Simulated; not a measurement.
# Se2ScRb, a composed functional: a self-consistent calculation at fixed positions

Program: an electronic-structure code (development build), plane waves with its own PAW datasets. The cell is a known structure type with other elements put in, at an estimated volume, with no exact symmetry. It was generated, and needn't be a real material.

## Input

Lengths are in Å, energies in eV and positions fractional. Keys for the starting density, mixing and convergence are left out.

```yaml
crystal:
  lattice:
    - [2.03720662, 3.56030565, -0.00692606]
    - [-2.04630036, 3.56555543, -0.00048347]
    - [-0.00899565, -2.38327282, 7.61060995]
  atoms:
    - { symbol: Se, position: [0.133366, 0.319257, 0.709539] }
    - { symbol: Se, position: [0.798123, 0.675992, 0.290519] }
    - { symbol: Sc, position: [0.547871, 0.525678, 0.501295] }
    - { symbol: Rb, position: [0.943291, 0.982707, 0.026479] }
kpoints:
  mp_grid: { grid: [3, 3, 1], shift: [0, 0, 0] }
magnetization:
  spin_polarized: false
scf:
  occupations: { method: fermi_dirac }
hamiltonian:
  pseudopotentials: { kind: paw }
  xc: { preset: r2scan0, exx: 0.218 }
basis:
  ecutwfc: 500
```

## Result

The hybrid ran on the mesh above. Its free energy and density were then corrected to a 5×5×3 mesh, by adding the change that an r2SCAN run showed between the two meshes.

- Free energy: -16379.3096 eV per cell, -4094.8274 eV per atom (its zero depends on the PAW datasets)
- Valence electrons: 52
- k-points at the start of the run: 5
- Spin: not polarised

Electrons near each atom are the smooth valence density's integral over a sphere (radii in Å: Se 1.40, Sc 1.40, Rb 1.40). The spheres may overlap, only waves up to 11 Å⁻¹ are summed, and the values aren't ionic charges.

| Atom | Electrons |
|---|---|
| Se 1 | 15.16 |
| Se 2 | 15.20 |
| Sc 3 | 9.39 |
| Rb 4 | 7.53 |

Long-wave Fourier components of the smooth valence density, as its integral over the cell times exp(-iG·r), in electrons:

| h k l | d, Å | Re | Im |
|---|---|---|---|
| 0 0 1 | 7.608 | -9.70 | -1.19 |
| 0 0 2 | 3.804 | -9.56 | -1.86 |
| 1 1 -1 | 3.521 | 2.20 | 7.06 |
| 0 1 0 | 3.506 | -12.4 | 1.52 |
| 1 0 0 | 3.495 | 9.75 | 6.41 |
| 1 1 0 | 3.399 | -12.6 | -6.34 |
| 0 1 -1 | 3.385 | -6.63 | -0.01 |
| 1 0 -1 | 3.384 | -11.6 | -4.51 |
| 1 1 -2 | 3.025 | 27.9 | 4.89 |
| 0 1 1 | 3.015 | 32.0 | -0.96 |
| 1 0 1 | 3.002 | 25.3 | 2.27 |
| 1 1 1 | 2.806 | 4.87 | 5.40 |
| 1 0 -2 | 2.802 | -2.84 | 4.08 |
| 0 1 -2 | 2.799 | 14.7 | 2.72 |

This state isn't known to be the ground state.
